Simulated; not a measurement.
# SnLuAu, HSE06: a self-consistent calculation at fixed positions

Program: an electronic-structure code (development build), plane waves with its own PAW datasets. The cell is strained, with displaced atoms. It was generated, and needn't be a real material.

## Input

Lengths are in Å, energies in eV and positions fractional. Keys for the starting density, mixing and convergence are left out.

```yaml
crystal:
  lattice:
    - [-0.002624, 3.304747, 3.309767]
    - [3.269327, 0.043387, 3.263756]
    - [3.283111, 3.272521, 0.029603]
  atoms:
    - { symbol: Sn, position: [0.977416, 0.008199, 0.024987] }
    - { symbol: Lu, position: [0.471574, 0.488639, 0.53215] }
    - { symbol: Au, position: [0.250821, 0.306254, 0.213201] }
kpoints:
  mp_grid: { grid: [3, 3, 3], shift: [0, 0, 0] }
magnetization:
  spin_polarized: false
scf:
  occupations: { method: fermi_dirac, width: 0.0433 }
hamiltonian:
  pseudopotentials: { kind: paw }
  xc: hse06
basis:
  ecutwfc: 420
```

## Result

The hybrid ran on the mesh above. Its free energy and density were then corrected to a 5×5×5 mesh, by adding the change that a PBE run showed between the two meshes.

- Free energy: -33914.9184 eV per cell, -11304.9728 eV per atom (its zero depends on the PAW datasets)
- Valence electrons: 58
- k-points at the start of the run: 14
- Spin: not polarised

Electrons near each atom are the smooth valence density's integral over a sphere (radii in Å: Sn 1.40, Lu 1.40, Au 1.40). The spheres may overlap, only waves up to 11 Å⁻¹ are summed, and the values aren't ionic charges.

| Atom | Electrons |
|---|---|
| Sn 1 | 12.39 |
| Lu 2 | 22.93 |
| Au 3 | 18.18 |

Long-wave Fourier components of the smooth valence density, as the integral over the cell of the density times exp(-iG·r), in electrons:

| h k l | d, Å | Re | Im |
|---|---|---|---|
| 1 0 0 | 3.809 | -9.42 | -16.0 |
| 1 1 1 | 3.805 | -7.76 | 12.3 |
| 0 0 1 | 3.760 | -6.04 | -11.1 |
| 0 1 0 | 3.739 | -14.3 | -14.9 |
| 0 1 1 | 3.277 | 13.9 | -2.64 |
| 1 1 0 | 3.271 | 14.4 | 9.66 |
| 1 0 1 | 3.266 | 14.5 | -3.37 |
| 2 1 1 | 2.339 | 29.2 | 2.55 |
| 1 0 -1 | 2.321 | 27.8 | 5.10 |
| 1 1 2 | 2.318 | 28.9 | -2.65 |
| 1 -1 0 | 2.309 | 28.6 | 5.70 |
| 1 2 1 | 2.309 | 28.1 | -3.06 |
| 0 1 -1 | 2.285 | 26.9 | -0.27 |
| 2 1 0 | 1.987 | -3.85 | 2.34 |

This state isn't known to be the ground state.
